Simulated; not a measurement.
# Ba2Ni2Cl8, PBE: a self-consistent calculation at fixed positions

Program: an electronic-structure code (development build), plane waves with its own PAW datasets. The cell is a known structure type with other elements put in, then strained and with its atoms displaced. It was generated, and needn't be a real material.

## Input

Lengths are in Å, energies in eV and positions fractional. Keys for the starting density, mixing and convergence are left out.

```yaml
crystal:
  lattice:
    - [4.961525, -0.006271, 0.000856]
    - [2.491689, -8.616628, 0.032705]
    - [-0.001195, 0.025871, -6.8768]
  atoms:
    - { symbol: Ba, position: [0.130528, 0.708435, 0.219136] }
    - { symbol: Ba, position: [0.837249, 0.258618, 0.781304] }
    - { symbol: Ni, position: [0.41716, 0.161333, 0.285498] }
    - { symbol: Ni, position: [0.561241, 0.843705, 0.754766] }
    - { symbol: Cl, position: [0.324443, 0.37103, 0.500149] }
    - { symbol: Cl, position: [0.708647, 0.602286, 0.981136] }
    - { symbol: Cl, position: [0.319723, 0.318332, 0.015853] }
    - { symbol: Cl, position: [0.628834, 0.675966, 0.524528] }
    - { symbol: Cl, position: [0.560807, 0.939008, 0.081808] }
    - { symbol: Cl, position: [0.441956, 0.063642, 0.565977] }
    - { symbol: Cl, position: [0.926461, 0.169986, 0.267505] }
    - { symbol: Cl, position: [0.060998, 0.834284, 0.801493] }
kpoints:
  mp_grid: { grid: [4, 2, 3], shift: [0.0, 0.0, 0.5] }
magnetization:
  spin_polarized: false
scf:
  occupations: { method: fermi_dirac }
  lower_state_search: "off"
hamiltonian:
  pseudopotentials: { kind: paw }
  xc: pbe
basis:
  ecutwfc: 420
```

## Result

- Free energy: -32231.4033 eV per cell, -2685.9503 eV per atom (its zero depends on the PAW datasets)
- Energy extrapolated to zero smearing: -32231.2875 eV per cell
- Valence electrons: 112
- k-points at the start of the run: 14
- Spin: not polarised

Electrons near each atom are the smooth valence density's integral over a sphere (radii in Å: Ba 1.40, Ni 1.38, Cl 1.28). The spheres may overlap, only waves up to 11 Å⁻¹ are summed, and the values aren't ionic charges.

| Atom | Electrons |
|---|---|
| Ba 1 | 7.30 |
| Ba 2 | 7.33 |
| Ni 3 | 17.72 |
| Ni 4 | 17.55 |
| Cl 5 | 6.24 |
| Cl 6 | 6.24 |
| Cl 7 | 6.28 |
| Cl 8 | 6.30 |
| Cl 9 | 6.26 |
| Cl 10 | 6.37 |
| Cl 11 | 6.22 |
| Cl 12 | 6.22 |

Long-wave Fourier components of the smooth valence density, as its integral over the cell times exp(-iG·r), in electrons:

| h k l | d, Å | Re | Im |
|---|---|---|---|
| 0 1 0 | 8.613 | 19.1 | -1.65 |
| 0 0 1 | 6.877 | 0.83 | 0.63 |
| 0 1 -1 | 5.394 | 21.3 | 5.93 |
| 0 1 1 | 5.354 | -25.4 | 7.46 |
| 1 1 0 | 4.771 | -29.8 | -0.22 |
| 1 0 0 | 4.764 | -31.0 | -1.22 |
| 0 2 0 | 4.307 | -26.3 | -1.79 |
| 1 1 -1 | 3.924 | -15.1 | -3.18 |
| 1 0 1 | 3.920 | -9.81 | 3.21 |
| 1 1 1 | 3.916 | 21.5 | 0.57 |
| 1 0 -1 | 3.913 | 23.7 | 7.43 |
| 1 2 0 | 3.759 | -0.65 | 0.05 |
| 1 -1 0 | 3.749 | -0.76 | -0.45 |
| 0 2 -1 | 3.662 | 32.6 | 8.28 |

This state isn't known to be the ground state.
